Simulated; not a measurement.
# PtAs, PBE: a self-consistent calculation at fixed positions

Program: an electronic-structure code (development build), plane waves with its own PAW datasets. The cell is a known structure type with other elements put in, at an estimated volume. It was generated, and needn't be a real material.

## Input

Lengths are in Å, energies in eV and positions fractional. Keys for the starting density, mixing and convergence are left out.

```yaml
crystal:
  lattice:
    - [0.0, 2.66518, 2.66518]
    - [2.66518, 0.0, 2.66518]
    - [2.66518, 2.66518, 0.0]
  atoms:
    - { symbol: Pt, position: [0.5, 0.5, 0.5] }
    - { symbol: As, position: [0.0, 0.0, 0.0] }
kpoints:
  mp_grid: { grid: [6, 6, 6], shift: [0.0, 0.0, 0.0] }
magnetization:
  spin_polarized: false
scf:
  occupations: { method: fermi_dirac, width: 0.1451 }
  lower_state_search: "off"
hamiltonian:
  pseudopotentials: { kind: paw }
  xc: pbe
basis:
  ecutwfc: 420
```

## Result

- Free energy: -17379.3555 eV per cell, -8689.6777 eV per atom (its zero depends on the PAW datasets)
- Energy extrapolated to zero smearing: -17379.3080 eV per cell
- Valence electrons: 33
- k-points at the start of the run: 16
- Spin: not polarised

Electrons near each atom are the smooth valence density's integral over a sphere (radii in Å: Pt 1.40, As 1.40). The spheres may overlap, only waves up to 11 Å⁻¹ are summed, and the values aren't ionic charges.

| Atom | Electrons |
|---|---|
| Pt 1 | 16.95 |
| As 2 | 14.02 |

Long-wave Fourier components of the smooth valence density, as its integral over the cell times exp(-iG·r), in electrons:

| h k l | d, Å | Re | Im |
|---|---|---|---|
| 0 0 1 | 3.078 | -0.97 | 0.00 |
| 0 1 0 | 3.078 | -0.97 | 0.00 |
| 1 0 0 | 3.078 | -0.97 | 0.00 |
| 1 1 1 | 3.078 | -0.97 | 0.00 |
| 0 1 1 | 2.665 | 18.8 | 0.00 |
| 1 0 1 | 2.665 | 18.8 | 0.00 |
| 1 1 0 | 2.665 | 18.8 | 0.00 |
| 0 1 -1 | 1.885 | 12.4 | 0.00 |
| 1 0 -1 | 1.885 | 12.4 | 0.00 |
| 1 1 2 | 1.885 | 12.4 | 0.00 |
| 1 2 1 | 1.885 | 12.4 | 0.00 |
| 1 -1 0 | 1.885 | 12.4 | 0.00 |
| 2 1 1 | 1.885 | 12.4 | 0.00 |
| 0 1 2 | 1.607 | 1.58 | 0.00 |

This state isn't known to be the ground state.
